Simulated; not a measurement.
# BiRhS3, r2SCAN with spin-orbit coupling: a self-consistent calculation at fixed positions

Program: an electronic-structure code (development build), plane waves with its own PAW datasets. The cell is a known structure type with other elements put in, at an estimated volume. It was generated, and needn't be a real material.

## Input

Lengths are in Å, energies in eV and positions fractional. Keys for the starting density, mixing and convergence are left out.

```yaml
crystal:
  lattice:
    - [4.734839, 0.0, 0.0]
    - [0.0, 4.734839, 0.0]
    - [0.0, 0.0, 4.734839]
  atoms:
    - { symbol: Bi, position: [0.0, 0.0, 0.0] }
    - { symbol: Rh, position: [0.5, 0.5, 0.5], spin: 1, spin_axis: [1.0, 0.0, 0.0] }
    - { symbol: S, position: [0.0, 0.5, 0.5] }
    - { symbol: S, position: [0.5, 0.0, 0.5] }
    - { symbol: S, position: [0.5, 0.5, 0.0] }
kpoints:
  mp_grid: { grid: [4, 4, 4], shift: [0.0, 0.0, 0.0] }
magnetization:
  noncollinear: true
  spin_orbit: true
scf:
  occupations: { method: fermi_dirac }
hamiltonian:
  pseudopotentials: { kind: paw_fr }
  xc: r2scan
basis:
  ecutwfc: 500
```

## Result

- Free energy: -21501.9619 eV per cell, -4300.3924 eV per atom (its zero depends on the PAW datasets)
- Energy extrapolated to zero smearing: -21501.8908 eV per cell
- Valence electrons: 50
- k-points at the start of the run: 18
- Spin: spinor wavefunctions
- Total spin moment of the cell: about (1.1, 0.0, 0.0) μB

Electrons near each atom are the smooth valence density's integral over a sphere (radii in Å: Bi 1.40, Rh 1.40, S 1.32). The spheres may overlap, only waves up to 11 Å⁻¹ are summed, and the values aren't ionic charges. The spin moments are the program's own, under a smooth weight round each atom that overlaps its neighbours', so an atom can show some of a neighbour's spin and they needn't add up to the total.

| Atom | Electrons | Spin moment (x, y, z), μB |
|---|---|---|
| Bi 1 | 12.50 | -0.06, 0.00, 0.00 |
| Rh 2 | 16.46 | 0.51, 0.00, 0.00 |
| S 3 | 5.29 | 0.17, 0.00, 0.00 |
| S 4 | 5.29 | 0.17, 0.00, 0.00 |
| S 5 | 5.29 | 0.17, 0.00, 0.00 |

Long-wave Fourier components of the smooth valence density, as its integral over the cell times exp(-iG·r), in electrons:

| h k l | d, Å | Re | Im |
|---|---|---|---|
| 0 0 1 | 4.735 | -7.05 | 0.00 |
| 0 1 0 | 4.735 | -7.05 | 0.00 |
| 1 0 0 | 4.735 | -7.05 | 0.00 |
| 0 1 1 | 3.348 | 17.1 | 0.00 |
| 0 1 -1 | 3.348 | 17.1 | 0.00 |
| 1 0 1 | 3.348 | 17.1 | 0.00 |
| 1 0 -1 | 3.348 | 17.1 | 0.00 |
| 1 1 0 | 3.348 | 17.1 | 0.00 |
| 1 -1 0 | 3.348 | 17.1 | 0.00 |
| 1 1 1 | 2.734 | 3.73 | 0.00 |
| 1 1 -1 | 2.734 | 3.73 | 0.00 |
| 1 -1 1 | 2.734 | 3.73 | 0.00 |
| 1 -1 -1 | 2.734 | 3.73 | 0.00 |
| 0 0 2 | 2.367 | 18.7 | 0.00 |

This state isn't known to be the ground state.
